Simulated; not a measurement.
# Ru2AlNbMgK2H4, r2SCAN: a self-consistent calculation at fixed positions

Program: an electronic-structure code (development build), plane waves with its own PAW datasets. The cell is a stack of two films. It was generated, and needn't be a real material.

## Input

Lengths are in Å, energies in eV and positions fractional. Keys for the starting density, mixing and convergence are left out.

```yaml
crystal:
  lattice:
    - [4.320276, -0.016504, 0.014444]
    - [-0.016504, 4.358679, 0.001335]
    - [0.033299, 0.003077, 9.941311]
  atoms:
    - { symbol: Ru, position: [0.393778, 0.062944, 0.083025] }
    - { symbol: Ru, position: [0.888087, 0.53271, 0.082601] }
    - { symbol: Al, position: [0.908508, 0.038485, 0.250023] }
    - { symbol: Nb, position: [0.387948, 0.54096, 0.256296] }
    - { symbol: Mg, position: [0.887458, 0.833443, 0.901112] }
    - { symbol: K, position: [0.856867, 0.809047, 0.439766] }
    - { symbol: K, position: [0.381977, 0.277414, 0.705298] }
    - { symbol: H, position: [0.870778, 0.805456, 0.697126] }
    - { symbol: H, position: [0.376799, 0.330127, 0.441057] }
    - { symbol: H, position: [0.371501, 0.804826, 0.893403] }
    - { symbol: H, position: [0.855256, 0.319867, 0.90447] }
kpoints:
  mp_grid: { grid: [4, 4, 2], shift: [0.5, 0.5, 0.5] }
magnetization:
  spin_polarized: false
scf:
  occupations: { method: fermi_dirac }
  lower_state_search: "off"
hamiltonian:
  pseudopotentials: { kind: paw }
  xc: r2scan
basis:
  ecutwfc: 500
```

## Result

- Free energy: -21956.1117 eV per cell, -1996.0102 eV per atom (its zero depends on the PAW datasets)
- Energy extrapolated to zero smearing: -21956.0246 eV per cell
- Valence electrons: 80
- k-points at the start of the run: 16
- Spin: not polarised

Electrons near each atom are the smooth valence density's integral over a sphere (radii in Å: Ru 1.40, Al 1.40, Nb 1.40, Mg 1.40, K 1.40, H 0.66). The spheres may overlap, only waves up to 11 Å⁻¹ are summed, and the values aren't ionic charges.

| Atom | Electrons |
|---|---|
| Ru 1 | 14.94 |
| Ru 2 | 15.14 |
| Al 3 | 2.36 |
| Nb 4 | 11.22 |
| Mg 5 | 9.27 |
| K 6 | 8.08 |
| K 7 | 7.83 |
| H 8 | 0.63 |
| H 9 | 0.62 |
| H 10 | 0.61 |
| H 11 | 0.62 |

Long-wave Fourier components of the smooth valence density, as its integral over the cell times exp(-iG·r), in electrons:

| h k l | d, Å | Re | Im |
|---|---|---|---|
| 0 0 1 | 9.941 | 24.1 | -17.7 |
| 0 0 2 | 4.971 | 3.97 | -11.2 |
| 0 1 0 | 4.359 | -3.24 | 6.63 |
| 1 0 0 | 4.320 | -0.77 | 1.19 |
| 0 1 1 | 3.993 | 5.03 | 9.02 |
| 0 1 -1 | 3.991 | -2.22 | -7.94 |
| 1 0 1 | 3.972 | 0.12 | 6.05 |
| 1 0 -1 | 3.953 | 5.90 | -2.40 |
| 0 0 3 | 3.314 | 0.44 | -14.0 |
| 0 1 2 | 3.278 | -4.26 | 11.1 |
| 0 1 -2 | 3.276 | 21.9 | 1.68 |
| 1 0 2 | 3.272 | 3.75 | 20.1 |
| 1 0 -2 | 3.250 | 19.6 | 2.79 |
| 1 -1 0 | 3.080 | 9.32 | -17.6 |

This state isn't known to be the ground state.
